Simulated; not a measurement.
# KBr, PBE: a self-consistent calculation at fixed positions

Program: an electronic-structure code (development build), plane waves with its own PAW datasets. The cell is a known structure type with other elements put in, at an estimated volume. It was generated, and needn't be a real material.

## Input

Lengths are in Å, energies in eV and positions fractional. Keys for the starting density, mixing and convergence are left out.

```yaml
crystal:
  lattice:
    - [0.0, 3.30698, 3.30698]
    - [3.30698, 0.0, 3.30698]
    - [3.30698, 3.30698, 0.0]
  atoms:
    - { symbol: K, position: [0.0, 0.0, 0.0] }
    - { symbol: Br, position: [0.5, 0.5, 0.5] }
kpoints:
  mp_grid: { grid: [5, 5, 5], shift: [0.0, 0.0, 0.0] }
magnetization:
  spin_polarized: false
scf:
  occupations: { method: fermi_dirac, width: 0.0127 }
  lower_state_search: "off"
hamiltonian:
  pseudopotentials: { kind: paw }
  xc: pbe
basis:
  ecutwfc: 420
```

## Result

- Free energy: -4324.4985 eV per cell, -2162.2492 eV per atom (its zero depends on the PAW datasets)
- Energy extrapolated to zero smearing: -4324.4985 eV per cell
- Valence electrons: 16
- k-points at the start of the run: 10
- Spin: not polarised

Electrons near each atom are the smooth valence density's integral over a sphere (radii in Å: K 1.40, Br 1.40). The spheres may overlap, only waves up to 11 Å⁻¹ are summed, and the values aren't ionic charges.

| Atom | Electrons |
|---|---|
| K 1 | 7.82 |
| Br 2 | 6.11 |

Long-wave Fourier components of the smooth valence density, as its integral over the cell times exp(-iG·r), in electrons:

| h k l | d, Å | Re | Im |
|---|---|---|---|
| 0 0 1 | 3.819 | 1.88 | 0.00 |
| 0 1 0 | 3.819 | 1.88 | 0.00 |
| 1 0 0 | 3.819 | 1.88 | 0.00 |
| 1 1 1 | 3.819 | 1.88 | 0.00 |
| 0 1 1 | 3.307 | 8.92 | 0.00 |
| 1 0 1 | 3.307 | 8.92 | 0.00 |
| 1 1 0 | 3.307 | 8.92 | 0.00 |
| 0 1 -1 | 2.338 | 5.30 | 0.00 |
| 1 0 -1 | 2.338 | 5.30 | 0.00 |
| 1 1 2 | 2.338 | 5.30 | 0.00 |
| 1 2 1 | 2.338 | 5.30 | 0.00 |
| 1 -1 0 | 2.338 | 5.30 | 0.00 |
| 2 1 1 | 2.338 | 5.30 | 0.00 |
| 0 1 2 | 1.994 | 2.23 | 0.00 |

This state isn't known to be the ground state.
